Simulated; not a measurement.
# CuO, r2SCAN0: a self-consistent calculation at fixed positions

Program: an electronic-structure code (development build), plane waves with its own PAW datasets. The cell is a known structure type with other elements put in, at an estimated volume. It was generated, and needn't be a real material.

## Input

Lengths are in Å, energies in eV and positions fractional. Keys for the starting density, mixing and convergence are left out.

```yaml
crystal:
  lattice:
    - [0.0, 2.057053, 2.057053]
    - [2.057053, 0.0, 2.057053]
    - [2.057053, 2.057053, 0.0]
  atoms:
    - { symbol: Cu, position: [0.0, 0.0, 0.0], spin: 1.0 }
    - { symbol: O, position: [0.5, 0.5, 0.5] }
kpoints:
  mp_grid: { grid: [7, 7, 7], shift: [0, 0, 0] }
magnetization:
  spin_polarized: true
scf:
  occupations: { method: cold, width: 0.1399 }
hamiltonian:
  pseudopotentials: { kind: paw }
  xc: r2scan0
basis:
  ecutwfc: 500
```

## Result

- Free energy: -7195.8381 eV per cell, -3597.9191 eV per atom (its zero depends on the PAW datasets)
- Energy extrapolated to zero smearing: -7195.8381 eV per cell
- Valence electrons: 25
- k-points at the start of the run: 20
- Spin: collinear
- Total spin moment of the cell: about 1.0 μB

Electrons near each atom are the smooth valence density's integral over a sphere (radii in Å: Cu 1.40, O 0.95). The spheres may overlap, only waves up to 11 Å⁻¹ are summed, and the values aren't ionic charges. The spin moments are the program's own, from other spheres that don't overlap.

| Atom | Electrons | Spin moment, μB |
|---|---|---|
| Cu 1 | 18.89 | 0.83 |
| O 2 | 5.80 | 0.17 |

Long-wave Fourier components of the smooth valence density, as its integral over the cell times exp(-iG·r), in electrons:

| h k l | d, Å | Re | Im |
|---|---|---|---|
| 0 0 1 | 2.375 | 9.05 | 0.00 |
| 0 1 0 | 2.375 | 9.05 | 0.00 |
| 1 0 0 | 2.375 | 9.05 | 0.00 |
| 1 1 1 | 2.375 | 9.05 | 0.00 |
| 0 1 1 | 2.057 | 14.8 | 0.00 |
| 1 0 1 | 2.057 | 14.9 | 0.00 |
| 1 1 0 | 2.057 | 14.8 | 0.00 |
| 0 1 -1 | 1.455 | 10.1 | 0.00 |
| 1 0 -1 | 1.455 | 9.89 | 0.00 |
| 1 1 2 | 1.455 | 10.1 | 0.00 |
| 1 2 1 | 1.455 | 9.89 | 0.00 |
| 1 -1 0 | 1.455 | 10.1 | 0.00 |
| 2 1 1 | 1.455 | 10.1 | 0.00 |
| 0 1 2 | 1.240 | 5.53 | 0.00 |

This state isn't known to be the ground state.
